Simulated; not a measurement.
# ClLuO4Bi2, PBE: a self-consistent calculation at fixed positions

Program: an electronic-structure code (development build), plane waves with its own PAW datasets. The cell is strained, with displaced atoms. It was generated, and needn't be a real material.

## Input

Lengths are in Å, energies in eV and positions fractional. Keys for the starting density, mixing and convergence are left out.

```yaml
crystal:
  lattice:
    - [3.818288, 0.021999, 0.039531]
    - [0.021999, 3.646775, -0.059977]
    - [0.091568, -0.13893, 8.483618]
  atoms:
    - { symbol: Cl, position: [0.052776, 0.959529, 0.476911] }
    - { symbol: Lu, position: [0.957252, 0.09963, 0.997958] }
    - { symbol: O, position: [0.37155, 0.019889, 0.824859] }
    - { symbol: O, position: [0.964271, 0.532152, 0.866156] }
    - { symbol: O, position: [0.51198, 0.034943, 0.146266] }
    - { symbol: O, position: [0.998179, 0.512123, 0.148045] }
    - { symbol: Bi, position: [0.525761, 0.467392, 0.706116] }
    - { symbol: Bi, position: [0.528667, 0.473191, 0.278626] }
kpoints:
  mp_grid: { grid: [5, 5, 2], shift: [0.5, 0.5, 0.5] }
magnetization:
  spin_polarized: false
scf:
  occupations: { method: fermi_dirac }
  lower_state_search: "off"
hamiltonian:
  pseudopotentials: { kind: paw }
  xc: pbe
basis:
  ecutwfc: 420
```

## Result

- Free energy: -42877.2874 eV per cell, -5359.6609 eV per atom (its zero depends on the PAW datasets)
- Energy extrapolated to zero smearing: -42877.2874 eV per cell
- Valence electrons: 86
- k-points at the start of the run: 25
- Spin: not polarised

Electrons near each atom are the smooth valence density's integral over a sphere (radii in Å: Cl 1.28, Lu 1.40, O 0.95, Bi 1.40). The spheres may overlap, only waves up to 11 Å⁻¹ are summed, and the values aren't ionic charges.

| Atom | Electrons |
|---|---|
| Cl 1 | 6.24 |
| Lu 2 | 23.69 |
| O 3 | 5.77 |
| O 4 | 5.79 |
| O 5 | 5.85 |
| O 6 | 5.84 |
| Bi 7 | 12.86 |
| Bi 8 | 13.08 |

Long-wave Fourier components of the smooth valence density, as its integral over the cell times exp(-iG·r), in electrons:

| h k l | d, Å | Re | Im |
|---|---|---|---|
| 0 0 1 | 8.479 | 24.6 | -0.71 |
| 0 0 2 | 4.239 | -0.11 | -0.45 |
| 1 0 0 | 3.817 | 5.58 | 4.84 |
| 0 1 0 | 3.645 | 1.34 | -13.8 |
| 1 0 1 | 3.509 | 22.5 | 5.39 |
| 1 0 -1 | 3.453 | 17.2 | 4.71 |
| 0 1 -1 | 3.390 | 14.2 | -11.9 |
| 0 1 1 | 3.309 | 13.7 | -10.2 |
| 1 0 2 | 2.868 | 35.8 | 7.25 |
| 0 0 3 | 2.826 | 6.99 | -0.68 |
| 0 1 -2 | 2.810 | 28.7 | -7.91 |
| 1 0 -2 | 2.807 | 30.6 | -1.41 |
| 0 1 2 | 2.720 | 25.1 | -4.51 |
| 1 1 0 | 2.653 | 16.0 | -6.92 |

This state isn't known to be the ground state.
